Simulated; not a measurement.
# La2Br4, r2SCAN: a self-consistent calculation at fixed positions

Program: an electronic-structure code (development build), plane waves with its own PAW datasets. The cell matches entry 1540321 of the Crystallography Open Database, at 1.027 times its volume per atom.

## Input

Lengths are in Å, energies in eV and positions fractional. Keys for the starting density, mixing and convergence are left out.

```yaml
crystal:
  lattice:
    - [2.067968, 3.58182, 0.0]
    - [-2.067968, 3.58182, 0.0]
    - [0.0, 0.0, 14.025936]
  atoms:
    - { symbol: La, position: [0.0, 0.0, 0.25] }
    - { symbol: La, position: [0.0, 0.0, 0.75] }
    - { symbol: Br, position: [0.3333, 0.3334, 0.3907] }
    - { symbol: Br, position: [0.6666, 0.6667, 0.8907] }
    - { symbol: Br, position: [0.3333, 0.3334, 0.1093] }
    - { symbol: Br, position: [0.6667, 0.6667, 0.6093] }
kpoints:
  mp_grid: { grid: [5, 5, 2], shift: [0.0, 0.0, 0.5] }
magnetization:
  spin_polarized: false
scf:
  occupations: { method: fermi_dirac }
  lower_state_search: "off"
hamiltonian:
  pseudopotentials: { kind: paw }
  xc: r2scan
basis:
  ecutwfc: 500
```

## Result

- Free energy: -23712.7270 eV per cell, -3952.1212 eV per atom (its zero depends on the PAW datasets)
- Energy extrapolated to zero smearing: -23712.6097 eV per cell
- Valence electrons: 50
- k-points at the start of the run: 15
- Spin: not polarised

Electrons near each atom are the smooth valence density's integral over a sphere (radii in Å: La 1.40, Br 1.40). The spheres may overlap, only waves up to 11 Å⁻¹ are summed, and the values aren't ionic charges.

| Atom | Electrons |
|---|---|
| La 1 | 8.14 |
| La 2 | 8.14 |
| Br 3 | 6.11 |
| Br 4 | 6.11 |
| Br 5 | 6.11 |
| Br 6 | 6.11 |

Long-wave Fourier components of the smooth valence density, as its integral over the cell times exp(-iG·r), in electrons:

| h k l | d, Å | Re | Im |
|---|---|---|---|
| 0 0 2 | 7.013 | -12.7 | 0.00 |
| 0 1 0 | 3.582 | 2.62 | 0.00 |
| 1 1 0 | 3.582 | 2.63 | 0.00 |
| 1 0 0 | 3.582 | 2.63 | 0.00 |
| 0 0 4 | 3.506 | -3.46 | 0.00 |
| 0 1 1 | 3.470 | -7.96 | 0.00 |
| 0 1 -1 | 3.470 | 7.96 | 0.00 |
| 1 0 1 | 3.470 | -7.97 | 0.00 |
| 1 0 -1 | 3.470 | 7.96 | 0.00 |
| 1 1 1 | 3.470 | 7.97 | 0.00 |
| 1 1 -1 | 3.470 | -7.96 | 0.00 |
| 0 1 2 | 3.190 | -9.90 | 0.00 |
| 0 1 -2 | 3.190 | -9.90 | 0.00 |
| 1 0 2 | 3.190 | -9.90 | 0.00 |

This state isn't known to be the ground state.
